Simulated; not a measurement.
# Re2B4, HSE06: a self-consistent calculation at fixed positions

Program: an electronic-structure code (development build), plane waves with its own PAW datasets. The cell matches entry 2310090 of the Crystallography Open Database, at 1.048 times its volume per atom.

## Input

Lengths are in Å, energies in eV and positions fractional. Keys for the starting density, mixing and convergence are left out.

```yaml
crystal:
  lattice:
    - [1.472912, 2.551155, 0.0]
    - [-1.472912, 2.551155, 0.0]
    - [0.0, 0.0, 7.596163]
  atoms:
    - { symbol: Re, position: [0.3333, 0.3334, 0.25] }
    - { symbol: Re, position: [0.6666, 0.6667, 0.75] }
    - { symbol: B, position: [0.3333, 0.3334, 0.548] }
    - { symbol: B, position: [0.6666, 0.6667, 0.048] }
    - { symbol: B, position: [0.3333, 0.3334, 0.952] }
    - { symbol: B, position: [0.6667, 0.6667, 0.452] }
kpoints:
  mp_grid: { grid: [4, 4, 1], shift: [0, 0, 0] }
magnetization:
  spin_polarized: false
scf:
  occupations: { method: fermi_dirac, width: 0.02 }
hamiltonian:
  pseudopotentials: { kind: paw }
  xc: hse06
basis:
  ecutwfc: 420
```

## Result

The hybrid ran on the mesh above. Its free energy and density were then corrected to a 7×7×3 mesh, by adding the change that a PBE run showed between the two meshes.

- Free energy: -22365.1297 eV per cell, -3727.5216 eV per atom (its zero depends on the PAW datasets)
- Valence electrons: 42
- k-points at the start of the run: 10
- Spin: not polarised

Electrons near each atom are the smooth valence density's integral over a sphere (radii in Å: Re 1.40, B 1.15). The spheres may overlap, only waves up to 11 Å⁻¹ are summed, and the values aren't ionic charges.

| Atom | Electrons |
|---|---|
| Re 1 | 14.03 |
| Re 2 | 14.03 |
| B 3 | 3.31 |
| B 4 | 3.31 |
| B 5 | 3.31 |
| B 6 | 3.31 |

Long-wave Fourier components of the smooth valence density, as its integral over the cell times exp(-iG·r), in electrons:

| h k l | d, Å | Re | Im |
|---|---|---|---|
| 0 0 2 | 3.798 | -14.1 | 0.00 |
| 0 1 0 | 2.551 | -8.78 | 0.00 |
| 1 0 0 | 2.551 | -8.78 | 0.00 |
| 1 1 0 | 2.551 | -8.77 | 0.00 |
| 0 1 1 | 2.418 | -9.87 | 0.00 |
| 0 1 -1 | 2.418 | 9.87 | 0.00 |
| 1 0 1 | 2.418 | -9.87 | 0.00 |
| 1 0 -1 | 2.418 | 9.87 | 0.00 |
| 1 1 1 | 2.418 | 9.86 | 0.00 |
| 1 1 -1 | 2.418 | -9.86 | 0.00 |
| 0 1 2 | 2.118 | 3.96 | 0.00 |
| 0 1 -2 | 2.118 | 3.96 | 0.00 |
| 1 0 2 | 2.118 | 3.96 | 0.00 |
| 1 0 -2 | 2.118 | 3.96 | 0.00 |

This state isn't known to be the ground state.
